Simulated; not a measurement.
# Zr2Tl4, HSE06: a self-consistent calculation at fixed positions

Program: an electronic-structure code (development build), plane waves with its own PAW datasets. The cell is a known structure type with other elements put in, at an estimated volume. It was generated, and needn't be a real material.

## Input

Lengths are in Å, energies in eV and positions fractional. Keys for the starting density, mixing and convergence are left out.

```yaml
crystal:
  lattice:
    - [0.0, 4.381677, 4.381677]
    - [4.381677, 0.0, 4.381677]
    - [4.381677, 4.381677, 0.0]
  atoms:
    - { symbol: Zr, position: [0.0, 0.0, 0.0] }
    - { symbol: Zr, position: [0.25, 0.25, 0.25] }
    - { symbol: Tl, position: [0.625, 0.625, 0.625] }
    - { symbol: Tl, position: [0.125, 0.625, 0.625] }
    - { symbol: Tl, position: [0.625, 0.625, 0.125] }
    - { symbol: Tl, position: [0.625, 0.125, 0.625] }
kpoints:
  mp_grid: { grid: [2, 2, 2], shift: [0, 0, 0] }
magnetization:
  spin_polarized: false
scf:
  occupations: { method: fermi_dirac }
hamiltonian:
  pseudopotentials: { kind: paw }
  xc: hse06
basis:
  ecutwfc: 420
```

## Result

The hybrid ran on the mesh above. Its free energy and density were then corrected to a 4×4×4 mesh, by adding the change that a PBE run showed between the two meshes.

- Free energy: -54160.0341 eV per cell, -9026.6723 eV per atom (its zero depends on the PAW datasets)
- Valence electrons: 76
- k-points at the start of the run: 3
- Spin: not polarised

Electrons near each atom are the smooth valence density's integral over a sphere (radii in Å: Zr 1.40, Tl 1.40). The spheres may overlap, only waves up to 11 Å⁻¹ are summed, and the values aren't ionic charges.

| Atom | Electrons |
|---|---|
| Zr 1 | 9.61 |
| Zr 2 | 9.61 |
| Tl 3 | 11.31 |
| Tl 4 | 11.31 |
| Tl 5 | 11.31 |
| Tl 6 | 11.31 |

Long-wave Fourier components of the smooth valence density, as its integral over the cell times exp(-iG·r), in electrons:

| h k l | d, Å | Re | Im |
|---|---|---|---|
| 0 0 1 | 5.059 | -5.42 | 5.42 |
| 0 1 0 | 5.059 | -5.42 | 5.42 |
| 1 0 0 | 5.059 | -5.42 | 5.42 |
| 1 1 1 | 5.059 | -5.42 | -5.42 |
| 0 1 -1 | 3.098 | 11.9 | 0.00 |
| 1 0 -1 | 3.098 | 11.9 | 0.00 |
| 1 1 2 | 3.098 | 11.9 | 0.00 |
| 1 2 1 | 3.098 | 11.9 | 0.00 |
| 1 -1 0 | 3.098 | 11.9 | 0.00 |
| 2 1 1 | 3.098 | 11.9 | 0.00 |
| 1 1 -1 | 2.642 | 13.3 | -13.3 |
| 1 2 0 | 2.642 | 13.3 | 13.3 |
| 2 1 0 | 2.642 | 13.3 | 13.3 |
| 2 2 1 | 2.642 | 13.3 | -13.3 |

This state isn't known to be the ground state.
